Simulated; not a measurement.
# AlS6, a composed functional: a self-consistent calculation at fixed positions

Program: an electronic-structure code (development build), plane waves with its own PAW datasets. The system is an isolated atom, molecule or cluster in a periodic box.

## Input

Lengths are in Å, energies in eV and positions fractional. Keys for the starting density, mixing and convergence are left out.

```yaml
crystal:
  lattice:
    - [11.127432, 0.0, 0.0]
    - [0.0, 10.477949, 0.0]
    - [0.0, 0.0, 11.155758]
  atoms:
    - { symbol: Al, position: [0.501957068, 0.496832395, 0.494846366] }
    - { symbol: S, position: [0.342170056, 0.607266648, 0.471557922] }
    - { symbol: S, position: [0.518912592, 0.599426279, 0.658698745] }
    - { symbol: S, position: [0.657829944, 0.403436382, 0.532624194] }
    - { symbol: S, position: [0.479568109, 0.394364399, 0.341301255] }
    - { symbol: S, position: [0.596060135, 0.636620295, 0.402076952] }
    - { symbol: S, position: [0.399546432, 0.363379705, 0.602047958] }
kpoints:
  mp_grid: { grid: [1, 1, 1], shift: [0.0, 0.0, 0.0] }
magnetization:
  spin_polarized: false
scf:
  occupations: { method: methfessel_paxton, width: 0.1847 }
  lower_state_search: "off"
hamiltonian:
  pseudopotentials: { kind: paw }
  xc:
    exchange: { pbe: { weight: 1.0, kappa: 1.241, mu: 0.2224 } }
    correlation: { pbe: { weight: 1.0, beta: 0.0323 } }
basis:
  ecutwfc: 420
```

## Result

- Free energy: -5996.9395 eV per cell, -856.7056 eV per atom (its zero depends on the PAW datasets)
- Energy extrapolated to zero smearing: -5996.9227 eV per cell
- Valence electrons: 39
- k-points at the start of the run: 1
- Spin: not polarised

Electrons near each atom are the smooth valence density's integral over a sphere (radii in Å: Al 1.40, S 1.32). The spheres may overlap, only waves up to 11 Å⁻¹ are summed, and the values aren't ionic charges.

| Atom | Electrons |
|---|---|
| Al 1 | 4.29 |
| S 2 | 5.04 |
| S 3 | 5.04 |
| S 4 | 5.12 |
| S 5 | 5.11 |
| S 6 | 5.08 |
| S 7 | 5.02 |

Long-wave Fourier components of the smooth valence density, as its integral over the cell times exp(-iG·r), in electrons:

| h k l | d, Å | Re | Im |
|---|---|---|---|
| 0 0 1 | 11.156 | -28.9 | 0.16 |
| 1 0 0 | 11.127 | -29.1 | -0.15 |
| 0 1 0 | 10.478 | -27.8 | 0.05 |
| 1 0 1 | 7.878 | 21.6 | 0.05 |
| 1 0 -1 | 7.878 | 19.8 | 0.07 |
| 0 1 1 | 7.637 | 21.2 | -0.45 |
| 0 1 -1 | 7.637 | 20.1 | 0.02 |
| 1 1 0 | 7.628 | 20.7 | -0.09 |
| 1 -1 0 | 7.628 | 20.9 | -0.11 |
| 1 1 1 | 6.297 | -15.2 | 0.35 |
| 1 1 -1 | 6.297 | -16.4 | 0.16 |
| 1 -1 1 | 6.297 | -14.7 | 0.14 |
| 1 -1 -1 | 6.297 | -12.9 | -0.12 |
| 0 0 2 | 5.578 | 9.60 | -0.17 |

This state isn't known to be the ground state.
